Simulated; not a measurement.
# YbS2Rb, a composed functional: a self-consistent calculation at fixed positions

Program: an electronic-structure code (development build), plane waves with its own PAW datasets. The cell is a known structure type with other elements put in, then strained and with its atoms displaced. It was generated, and needn't be a real material.

## Input

Lengths are in Å, energies in eV and positions fractional. Keys for the starting density, mixing and convergence are left out.

```yaml
crystal:
  lattice:
    - [2.036929, 3.522757, -0.010574]
    - [-2.02568, 3.516262, -0.00087]
    - [-2.047564, 1.157572, 7.589839]
  atoms:
    - { symbol: Yb, position: [0.485856, 0.97024, 0.482843] }
    - { symbol: S, position: [0.240694, 0.531137, 0.703831] }
    - { symbol: S, position: [0.732185, 0.4801, 0.278755] }
    - { symbol: Rb, position: [0.877916, 0.083072, 0.991927] }
kpoints:
  mp_grid: { grid: [3, 3, 1], shift: [0, 0, 0] }
magnetization:
  spin_polarized: false
scf:
  occupations: { method: gaussian, width: 0.0698 }
hamiltonian:
  pseudopotentials: { kind: paw }
  xc:
    exchange: pbe
    correlation: pbe
    exx: { coeff: 0.23, omega: 0.244 }
basis:
  ecutwfc: 420
```

## Result

The hybrid ran on the mesh above. Its free energy and density were then corrected to a 5×5×3 mesh, by adding the change that a PBE run showed between the two meshes.

- Free energy: -18873.9657 eV per cell, -4718.4914 eV per atom (its zero depends on the PAW datasets)
- Valence electrons: 45
- k-points at the start of the run: 5
- Spin: not polarised

Electrons near each atom are the smooth valence density's integral over a sphere (radii in Å: Yb 1.40, S 1.32, Rb 1.40). The spheres may overlap, only waves up to 11 Å⁻¹ are summed, and the values aren't ionic charges.

| Atom | Electrons |
|---|---|
| Yb 1 | 21.94 |
| S 2 | 5.29 |
| S 3 | 5.34 |
| Rb 4 | 7.52 |

Long-wave Fourier components of the smooth valence density, as the integral over the cell of the density times exp(-iG·r), in electrons:

| h k l | d, Å | Re | Im |
|---|---|---|---|
| 0 0 1 | 7.587 | -16.9 | -2.13 |
| 0 0 2 | 3.793 | 16.7 | 3.77 |
| 1 1 0 | 3.480 | -11.0 | -3.59 |
| 1 0 0 | 3.479 | -14.3 | 1.87 |
| 0 1 1 | 3.474 | -12.0 | -7.38 |
| 1 0 -1 | 3.371 | 14.9 | 2.63 |
| 1 1 1 | 3.359 | 14.4 | 7.27 |
| 0 1 0 | 3.355 | 15.0 | 1.10 |
| 1 1 -1 | 2.998 | 25.2 | 3.53 |
| 0 1 2 | 2.993 | 24.0 | 5.09 |
| 1 0 1 | 2.988 | 24.1 | 6.95 |
| 1 0 -2 | 2.794 | -10.4 | 4.27 |
| 1 1 2 | 2.780 | -9.00 | -5.93 |
| 0 1 -1 | 2.778 | -10.7 | -3.46 |

This state isn't known to be the ground state.
